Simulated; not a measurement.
# Mn3OsBi4, PBE: a self-consistent calculation at fixed positions

Program: an electronic-structure code (development build), plane waves with its own PAW datasets. The cell is a crystal's, with a point defect. It was generated, and needn't be a real material.

## Input

Lengths are in Å, energies in eV and positions fractional. Keys for the starting density, mixing and convergence are left out.

```yaml
crystal:
  lattice:
    - [6.498591, 3.740282, -0.011209]
    - [-2.163478, 3.735573, 0.000261]
    - [-0.008162, -0.004284, 6.155703]
  atoms:
    - { symbol: Mn, position: [0.007855, 0.991735, 0.997759] }
    - { symbol: Os, position: [0.504483, 0.503219, 0.999678] }
    - { symbol: Mn, position: [0.995542, 0.992225, 0.495727] }
    - { symbol: Mn, position: [0.494334, 0.508954, 0.504373] }
    - { symbol: Bi, position: [0.168167, 0.486979, 0.252682] }
    - { symbol: Bi, position: [0.671327, 0.003645, 0.245519] }
    - { symbol: Bi, position: [0.327637, 0.002287, 0.74642] }
    - { symbol: Bi, position: [0.842885, 0.499015, 0.74643] }
kpoints:
  mp_grid: { grid: [3, 4, 3], shift: [0.5, 0.0, 0.5] }
magnetization:
  spin_polarized: false
scf:
  occupations: { method: fermi_dirac }
  lower_state_search: "off"
hamiltonian:
  pseudopotentials: { kind: paw }
  xc: pbe
basis:
  ecutwfc: 420
```

## Result

- Free energy: -72659.4862 eV per cell, -9082.4358 eV per atom (its zero depends on the PAW datasets)
- Energy extrapolated to zero smearing: -72659.1186 eV per cell
- Valence electrons: 121
- k-points at the start of the run: 19
- Spin: not polarised

Electrons near each atom are the smooth valence density's integral over a sphere (radii in Å: Mn 1.40, Os 1.40, Bi 1.40). The spheres may overlap, only waves up to 11 Å⁻¹ are summed, and the values aren't ionic charges.

| Atom | Electrons |
|---|---|
| Mn 1 | 14.15 |
| Os 2 | 14.52 |
| Mn 3 | 14.16 |
| Mn 4 | 14.12 |
| Bi 5 | 12.81 |
| Bi 6 | 12.81 |
| Bi 7 | 12.81 |
| Bi 8 | 12.81 |

Long-wave Fourier components of the smooth valence density, as its integral over the cell times exp(-iG·r), in electrons:

| h k l | d, Å | Re | Im |
|---|---|---|---|
| 1 0 0 | 7.498 | 0.81 | -0.91 |
| 0 0 1 | 6.156 | -0.10 | 0.23 |
| 1 0 -1 | 4.765 | -0.84 | 0.10 |
| 1 0 1 | 4.751 | 0.51 | 0.47 |
| 0 1 0 | 4.317 | 0.38 | 0.85 |
| 2 0 0 | 3.749 | 26.4 | 0.27 |
| 1 -1 0 | 3.745 | 27.3 | 0.11 |
| 1 1 0 | 3.737 | 26.2 | 0.20 |
| 0 1 1 | 3.535 | 0.44 | -0.88 |
| 0 1 -1 | 3.534 | 2.01 | 0.11 |
| 2 0 -1 | 3.206 | 27.9 | -4.56 |
| 1 -1 -1 | 3.202 | -30.3 | -0.90 |
| 2 0 1 | 3.198 | -29.8 | -2.30 |
| 1 -1 1 | 3.197 | 28.3 | -2.20 |

This state isn't known to be the ground state.
